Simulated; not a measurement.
# FeO3La, PBE: a self-consistent calculation at fixed positions

Program: an electronic-structure code (development build), plane waves with its own PAW datasets. The cell is a known structure type with other elements put in, at an estimated volume. It was generated, and needn't be a real material.

## Input

Lengths are in Å, energies in eV and positions fractional. Keys for the starting density, mixing and convergence are left out.

```yaml
crystal:
  lattice:
    - [4.0220569, 0.0, 0.0]
    - [0.0, 4.0220569, 0.0]
    - [0.0, 0.0, 4.0220569]
  atoms:
    - { symbol: Fe, position: [0.0, 0.0, 0.0], spin: 5.0 }
    - { symbol: O, position: [0.5, 0.0, 0.0] }
    - { symbol: O, position: [0.0, 0.5, 0.0] }
    - { symbol: O, position: [0.0, 0.0, 0.5] }
    - { symbol: La, position: [0.5, 0.5, 0.5] }
kpoints:
  mp_grid: { grid: [5, 5, 5], shift: [0.5, 0.5, 0.5] }
magnetization:
  spin_polarized: true
scf:
  occupations: { method: fermi_dirac, width: 0.0231 }
  lower_state_search: "off"
hamiltonian:
  pseudopotentials: { kind: paw }
  xc: pbe
basis:
  ecutwfc: 420
```

## Result

- Free energy: -12436.8402 eV per cell, -2487.3680 eV per atom (its zero depends on the PAW datasets)
- Energy extrapolated to zero smearing: -12436.8347 eV per cell
- Valence electrons: 45
- k-points at the start of the run: 10
- Spin: collinear
- Total spin moment of the cell: about 3.3 μB

Electrons near each atom are the smooth valence density's integral over a sphere (radii in Å: Fe 1.40, O 0.95, La 1.40). The spheres may overlap, only waves up to 11 Å⁻¹ are summed, and the values aren't ionic charges. The spin moments are the program's own, from other spheres that don't overlap.

| Atom | Electrons | Spin moment, μB |
|---|---|---|
| Fe 1 | 16.04 | 2.78 |
| O 2 | 5.63 | 0.08 |
| O 3 | 5.63 | 0.08 |
| O 4 | 5.63 | 0.08 |
| La 5 | 7.99 | -0.01 |

Long-wave Fourier components of the smooth valence density, as the integral over the cell of the density times exp(-iG·r), in electrons:

| h k l | d, Å | Re | Im |
|---|---|---|---|
| 0 0 1 | 4.022 | 12.2 | 0.00 |
| 0 1 0 | 4.022 | 12.2 | 0.00 |
| 1 0 0 | 4.022 | 12.2 | 0.00 |
| 0 1 1 | 2.844 | 10.2 | 0.00 |
| 0 1 -1 | 2.844 | 10.2 | 0.00 |
| 1 0 1 | 2.844 | 10.2 | 0.00 |
| 1 0 -1 | 2.844 | 10.2 | 0.00 |
| 1 1 0 | 2.844 | 10.2 | 0.00 |
| 1 -1 0 | 2.844 | 10.2 | 0.00 |
| 1 1 1 | 2.322 | -3.66 | 0.00 |
| 1 1 -1 | 2.322 | -3.66 | 0.00 |
| 1 -1 1 | 2.322 | -3.66 | 0.00 |
| 1 -1 -1 | 2.322 | -3.66 | 0.00 |
| 0 0 2 | 2.011 | 18.9 | 0.00 |

This state isn't known to be the ground state.
